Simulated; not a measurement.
# K2Se4Nb2, a composed functional: a self-consistent calculation at fixed positions

Program: an electronic-structure code (development build), plane waves with its own PAW datasets. The cell matches entry 1538427 of the Crystallography Open Database, at 1.040 times its volume per atom.

## Input

Lengths are in Å, energies in eV and positions fractional. Keys for the starting density, mixing and convergence are left out.

```yaml
crystal:
  lattice:
    - [3.526106, 0.0, 0.0]
    - [-1.763053, 3.053699, 0.0]
    - [0.0, 0.0, 17.26576]
  atoms:
    - { symbol: K, position: [0.0, 0.0, 0.0] }
    - { symbol: K, position: [0.0, 0.0, 0.5] }
    - { symbol: Se, position: [0.3333, 0.6667, 0.152] }
    - { symbol: Se, position: [0.6666, 0.3333, 0.652] }
    - { symbol: Se, position: [0.3333, 0.6667, 0.348] }
    - { symbol: Se, position: [0.6667, 0.3334, 0.848] }
    - { symbol: Nb, position: [0.0, 0.0, 0.25] }
    - { symbol: Nb, position: [0.0, 0.0, 0.75] }
kpoints:
  mp_grid: { grid: [4, 4, 1], shift: [0, 0, 0] }
magnetization:
  spin_polarized: false
scf:
  occupations: { method: gaussian, width: 0.1556 }
hamiltonian:
  pseudopotentials: { kind: paw }
  xc:
    exchange: pbe
    correlation: pbe
    exx: { coeff: 0.309, omega: 0.119 }
basis:
  ecutwfc: 420
```

## Result

The hybrid ran on the mesh above. Its free energy and density were then corrected to a 6×6×1 mesh, by adding the change that a PBE run showed between the two meshes.

- Free energy: -34079.7394 eV per cell, -4259.9674 eV per atom (its zero depends on the PAW datasets)
- Valence electrons: 108
- k-points at the start of the run: 7
- Spin: not polarised

Electrons near each atom are the smooth valence density's integral over a sphere (radii in Å: K 1.40, Se 1.40, Nb 1.40). The spheres may overlap, only waves up to 11 Å⁻¹ are summed, and the values aren't ionic charges.

| Atom | Electrons |
|---|---|
| K 1 | 7.88 |
| K 2 | 7.88 |
| Se 3 | 15.19 |
| Se 4 | 15.19 |
| Se 5 | 15.19 |
| Se 6 | 15.19 |
| Nb 7 | 11.22 |
| Nb 8 | 11.22 |

Long-wave Fourier components of the smooth valence density, as its integral over the cell times exp(-iG·r), in electrons:

| h k l | d, Å | Re | Im |
|---|---|---|---|
| 0 0 2 | 8.633 | -27.8 | 0.00 |
| 0 0 4 | 4.316 | -10.0 | 0.00 |
| 1 0 0 | 3.054 | 1.88 | 0.00 |
| 0 1 0 | 3.054 | 1.88 | 0.00 |
| 1 -1 0 | 3.054 | 1.88 | -0.01 |
| 1 0 1 | 3.007 | -30.8 | 0.00 |
| 1 0 -1 | 3.007 | 30.8 | 0.01 |
| 0 1 1 | 3.007 | 30.8 | 0.00 |
| 0 1 -1 | 3.007 | -30.8 | 0.01 |
| 1 -1 1 | 3.007 | 30.8 | 0.01 |
| 1 -1 -1 | 3.007 | -30.8 | -0.01 |
| 1 0 2 | 2.879 | 4.04 | 0.01 |
| 1 0 -2 | 2.879 | 4.05 | 0.00 |
| 0 1 2 | 2.879 | 4.04 | -0.01 |

This state isn't known to be the ground state.
